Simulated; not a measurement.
# H8Ba4, PBE: a self-consistent calculation at fixed positions

Program: an electronic-structure code (development build), plane waves with its own PAW datasets. The cell is strained, with displaced atoms. It was generated, and needn't be a real material.

## Input

Lengths are in Å, energies in eV and positions fractional. Keys for the starting density, mixing and convergence are left out.

```yaml
crystal:
  lattice:
    - [6.800012, -0.022813, -0.007348]
    - [-0.014, 4.164547, 0.002731]
    - [-0.008501, 0.005148, 7.888089]
  atoms:
    - { symbol: H, position: [0.028282, 0.220775, 0.187641] }
    - { symbol: H, position: [0.460521, 0.805099, 0.690474] }
    - { symbol: H, position: [0.516764, 0.270703, 0.301664] }
    - { symbol: H, position: [0.957993, 0.707394, 0.8138] }
    - { symbol: Ba, position: [0.221972, 0.264908, 0.890669] }
    - { symbol: Ba, position: [0.227727, 0.734516, 0.379451] }
    - { symbol: Ba, position: [0.740234, 0.301498, 0.599447] }
    - { symbol: Ba, position: [0.733188, 0.729555, 0.127815] }
    - { symbol: H, position: [0.622159, 0.231969, 0.918959] }
    - { symbol: H, position: [0.859029, 0.804784, 0.409536] }
    - { symbol: H, position: [0.123492, 0.236453, 0.599754] }
    - { symbol: H, position: [0.351007, 0.773787, 0.097842] }
kpoints:
  mp_grid: { grid: [3, 4, 3], shift: [0.0, 0.5, 0.5] }
magnetization:
  spin_polarized: false
scf:
  occupations: { method: fermi_dirac }
  lower_state_search: "off"
hamiltonian:
  pseudopotentials: { kind: paw }
  xc: pbe
basis:
  ecutwfc: 420
```

## Result

- Free energy: -23930.6827 eV per cell, -1994.2236 eV per atom (its zero depends on the PAW datasets)
- Energy extrapolated to zero smearing: -23930.6827 eV per cell
- Valence electrons: 48
- k-points at the start of the run: 18
- Spin: not polarised

Electrons near each atom are the smooth valence density's integral over a sphere (radii in Å: H 0.66, Ba 1.40). The spheres may overlap, only waves up to 11 Å⁻¹ are summed, and the values aren't ionic charges.

| Atom | Electrons |
|---|---|
| H 1 | 0.62 |
| H 2 | 0.60 |
| H 3 | 0.61 |
| H 4 | 0.61 |
| Ba 5 | 7.36 |
| Ba 6 | 7.36 |
| Ba 7 | 7.35 |
| Ba 8 | 7.36 |
| H 9 | 0.63 |
| H 10 | 0.67 |
| H 11 | 0.65 |
| H 12 | 0.65 |

Long-wave Fourier components of the smooth valence density, as its integral over the cell times exp(-iG·r), in electrons:

| h k l | d, Å | Re | Im |
|---|---|---|---|
| 0 0 1 | 7.888 | -0.42 | -1.57 |
| 1 0 0 | 6.800 | 1.15 | 0.03 |
| 1 0 -1 | 5.156 | -1.29 | -1.54 |
| 1 0 1 | 5.145 | -0.41 | -0.62 |
| 0 1 0 | 4.165 | -2.65 | 0.12 |
| 0 0 2 | 3.944 | 1.53 | -0.04 |
| 0 1 1 | 3.685 | 11.4 | -0.79 |
| 0 1 -1 | 3.681 | -10.3 | 0.30 |
| 1 -1 0 | 3.562 | 0.04 | -0.89 |
| 1 1 0 | 3.541 | -0.33 | -1.51 |
| 1 0 -2 | 3.415 | -13.4 | -1.61 |
| 1 0 2 | 3.409 | 13.7 | 2.28 |
| 2 0 0 | 3.400 | -13.6 | -3.72 |
| 1 -1 -1 | 3.249 | 9.26 | 2.26 |

This state isn't known to be the ground state.
